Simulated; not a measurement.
# VN2Cl2, r2SCANh: a self-consistent calculation at fixed positions

Program: an electronic-structure code (development build), plane waves with its own PAW datasets. The cell is a known structure type with other elements put in, at an estimated volume. It was generated, and needn't be a real material.

## Input

Lengths are in Å, energies in eV and positions fractional. Keys for the starting density, mixing and convergence are left out.

```yaml
crystal:
  lattice:
    - [3.942074, 3.995462, 0.0]
    - [3.942074, -3.995462, 0.0]
    - [0.0, 0.0, -3.81702]
  atoms:
    - { symbol: V, position: [0.0, 0.0, 0.0], spin: 2.0 }
    - { symbol: "N", position: [0.25, 0.75, 0.0], spin: 0.0 }
    - { symbol: "N", position: [0.75, 0.25, 0.0], spin: 0.0 }
    - { symbol: Cl, position: [0.226, 0.226, 0.5], spin: 0.0 }
    - { symbol: Cl, position: [0.774, 0.774, 0.5], spin: 0.0 }
kpoints:
  mp_grid: { grid: [2, 2, 3], shift: [0, 0, 0] }
magnetization:
  spin_polarized: true
scf:
  occupations: { method: fermi_dirac, width: 0.0161 }
hamiltonian:
  pseudopotentials: { kind: paw }
  xc: r2scanh
basis:
  ecutwfc: 500
```

## Result

The hybrid ran on the mesh above. Its free energy and density were then corrected to a 3×3×5 mesh, by adding the change that an r2SCAN run showed between the two meshes.

- Free energy: -5849.3444 eV per cell, -1169.8689 eV per atom (its zero depends on the PAW datasets)
- Valence electrons: 37
- Spin: collinear
- Total spin moment of the cell: about -3.0 μB

Electrons near each atom are the smooth valence density's integral over a sphere (radii in Å: V 1.40, N 1.02, Cl 1.28). The spheres may overlap, only waves up to 11 Å⁻¹ are summed, and the values aren't ionic charges. The spin moments are the program's own, from other spheres that don't overlap.

| Atom | Electrons | Spin moment, μB |
|---|---|---|
| V 1 | 11.98 | 1.55 |
| N 2 | 4.25 | -1.81 |
| N 3 | 4.25 | -1.81 |
| Cl 4 | 6.16 | -0.12 |
| Cl 5 | 6.16 | -0.12 |

Long-wave Fourier components of the smooth valence density, as its integral over the cell times exp(-iG·r), in electrons:

| h k l | d, Å | Re | Im |
|---|---|---|---|
| 0 1 0 | 5.612 | 12.6 | 0.00 |
| 1 0 0 | 5.612 | 12.7 | 0.00 |
| 1 -1 0 | 3.995 | 11.3 | 0.00 |
| 1 1 0 | 3.942 | 8.35 | 0.00 |
| 0 0 1 | 3.817 | 7.76 | 0.00 |
| 0 1 1 | 3.156 | 7.30 | 0.00 |
| 0 1 -1 | 3.156 | 7.30 | 0.00 |
| 1 0 1 | 3.156 | 7.34 | 0.00 |
| 1 0 -1 | 3.156 | 7.34 | 0.00 |
| 0 2 0 | 2.806 | -4.18 | 0.00 |
| 2 0 0 | 2.806 | -4.10 | 0.00 |
| 1 -1 1 | 2.760 | -4.34 | 0.00 |
| 1 -1 -1 | 2.760 | -4.34 | 0.00 |
| 1 1 1 | 2.742 | 19.6 | 0.00 |

This state isn't known to be the ground state. A hybrid can settle in a wrong state on a partly filled d or f shell, so these values are doubtful.
